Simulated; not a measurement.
# NbRh6, r2SCAN: a self-consistent calculation at fixed positions

Program: an electronic-structure code (development build), plane waves with its own PAW datasets. The system is an isolated atom, molecule or cluster in a periodic box.

## Input

Lengths are in Å, energies in eV and positions fractional. Keys for the starting density, mixing and convergence are left out.

```yaml
crystal:
  lattice:
    - [14.299013, 0.0, 0.0]
    - [0.0, 15.426403, 0.0]
    - [0.0, 0.0, 15.088963]
  atoms:
    - { symbol: Nb, position: [0.447977783, 0.498748274, 0.500720988] }
    - { symbol: Rh, position: [0.625825692, 0.525465133, 0.465025154] }
    - { symbol: Rh, position: [0.494587739, 0.653171058, 0.452618237] }
    - { symbol: Rh, position: [0.521701487, 0.43916186, 0.354585205] }
    - { symbol: Rh, position: [0.552278137, 0.593434293, 0.613712534] }
    - { symbol: Rh, position: [0.396750349, 0.346828942, 0.549849514] }
    - { symbol: Rh, position: [0.374174308, 0.562881198, 0.645414795] }
kpoints:
  mp_grid: { grid: [1, 1, 1], shift: [0.0, 0.0, 0.0] }
magnetization:
  spin_polarized: false
scf:
  occupations: { method: fermi_dirac }
  lower_state_search: "off"
hamiltonian:
  pseudopotentials: { kind: paw }
  xc: r2scan
total_charge: 1
basis:
  ecutwfc: 500
```

## Result

- Free energy: -43030.8649 eV per cell, -6147.2664 eV per atom (its zero depends on the PAW datasets)
- Energy extrapolated to zero smearing: -43030.5923 eV per cell
- Valence electrons: 114
- k-points at the start of the run: 1
- Spin: not polarised

Electrons near each atom are the smooth valence density's integral over a sphere (radii in Å: Nb 1.40, Rh 1.40). The spheres may overlap, only waves up to 11 Å⁻¹ are summed, and the values aren't ionic charges.

| Atom | Electrons |
|---|---|
| Nb 1 | 11.21 |
| Rh 2 | 16.00 |
| Rh 3 | 15.94 |
| Rh 4 | 15.93 |
| Rh 5 | 15.97 |
| Rh 6 | 15.87 |
| Rh 7 | 15.91 |

Long-wave Fourier components of the smooth valence density, as its integral over the cell times exp(-iG·r), in electrons:

| h k l | d, Å | Re | Im |
|---|---|---|---|
| 0 1 0 | 15.426 | -92.3 | 11.9 |
| 0 0 1 | 15.089 | -93.0 | 7.54 |
| 1 0 0 | 14.299 | -96.7 | -6.91 |
| 0 1 1 | 10.787 | 67.3 | -14.9 |
| 0 1 -1 | 10.787 | 81.3 | -3.95 |
| 1 1 0 | 10.487 | 70.7 | -8.65 |
| 1 -1 0 | 10.487 | 84.8 | 14.1 |
| 1 0 1 | 10.379 | 91.6 | 0.96 |
| 1 0 -1 | 10.379 | 66.1 | 7.45 |
| 1 1 1 | 8.611 | -59.6 | 10.1 |
| 1 1 -1 | 8.611 | -49.7 | 8.28 |
| 1 -1 1 | 8.611 | -87.4 | -6.75 |
| 1 -1 -1 | 8.611 | -53.1 | -13.2 |
| 0 2 0 | 7.713 | 44.2 | -19.5 |

This state isn't known to be the ground state.
